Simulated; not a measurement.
# LuPb3, PBE: a self-consistent calculation at fixed positions

Program: an electronic-structure code (development build), plane waves with its own PAW datasets. The cell is a known structure type with other elements put in, then strained and with its atoms displaced. It was generated, and needn't be a real material.

## Input

Lengths are in Å, energies in eV and positions fractional. Keys for the starting density, mixing and convergence are left out.

```yaml
crystal:
  lattice:
    - [4.722415, -0.027101, -0.033955]
    - [-0.027101, 4.566667, 0.094546]
    - [-0.033955, 0.094546, 4.755046]
  atoms:
    - { symbol: Lu, position: [0.083962, 0.005918, 0.081296] }
    - { symbol: Pb, position: [0.981367, 0.457167, 0.461997] }
    - { symbol: Pb, position: [0.53429, 0.033846, 0.469228] }
    - { symbol: Pb, position: [0.447543, 0.504108, 0.027363] }
kpoints:
  mp_grid: { grid: [4, 4, 4], shift: [0.0, 0.5, 0.5] }
magnetization:
  spin_polarized: false
scf:
  occupations: { method: fermi_dirac }
  lower_state_search: "off"
hamiltonian:
  pseudopotentials: { kind: paw }
  xc: pbe
basis:
  ecutwfc: 420
```

## Result

- Free energy: -50450.0816 eV per cell, -12612.5204 eV per atom (its zero depends on the PAW datasets)
- Energy extrapolated to zero smearing: -50450.0436 eV per cell
- Valence electrons: 67
- k-points at the start of the run: 32
- Spin: not polarised

Electrons near each atom are the smooth valence density's integral over a sphere (radii in Å: Lu 1.40, Pb 1.40). The spheres may overlap, only waves up to 11 Å⁻¹ are summed, and the values aren't ionic charges.

| Atom | Electrons |
|---|---|
| Lu 1 | 23.06 |
| Pb 2 | 12.24 |
| Pb 3 | 12.23 |
| Pb 4 | 12.23 |

Long-wave Fourier components of the smooth valence density, as its integral over the cell times exp(-iG·r), in electrons:

| h k l | d, Å | Re | Im |
|---|---|---|---|
| 0 0 1 | 4.752 | 8.02 | -16.7 |
| 1 0 0 | 4.722 | 8.23 | -10.5 |
| 0 1 0 | 4.564 | 10.4 | -5.44 |
| 1 0 -1 | 3.373 | 10.2 | -6.63 |
| 0 1 1 | 3.360 | 6.25 | -3.75 |
| 1 0 1 | 3.326 | 1.38 | -20.1 |
| 1 -1 0 | 3.300 | 7.23 | -4.41 |
| 1 1 0 | 3.263 | 7.88 | -6.93 |
| 0 1 -1 | 3.227 | 8.53 | 10.4 |
| 1 -1 -1 | 2.761 | 35.2 | -0.14 |
| 1 1 1 | 2.715 | 26.1 | -11.0 |
| 1 1 -1 | 2.666 | 33.5 | -0.72 |
| 1 -1 1 | 2.662 | 27.8 | -10.5 |
| 0 0 2 | 2.376 | 23.1 | -9.77 |

This state isn't known to be the ground state.
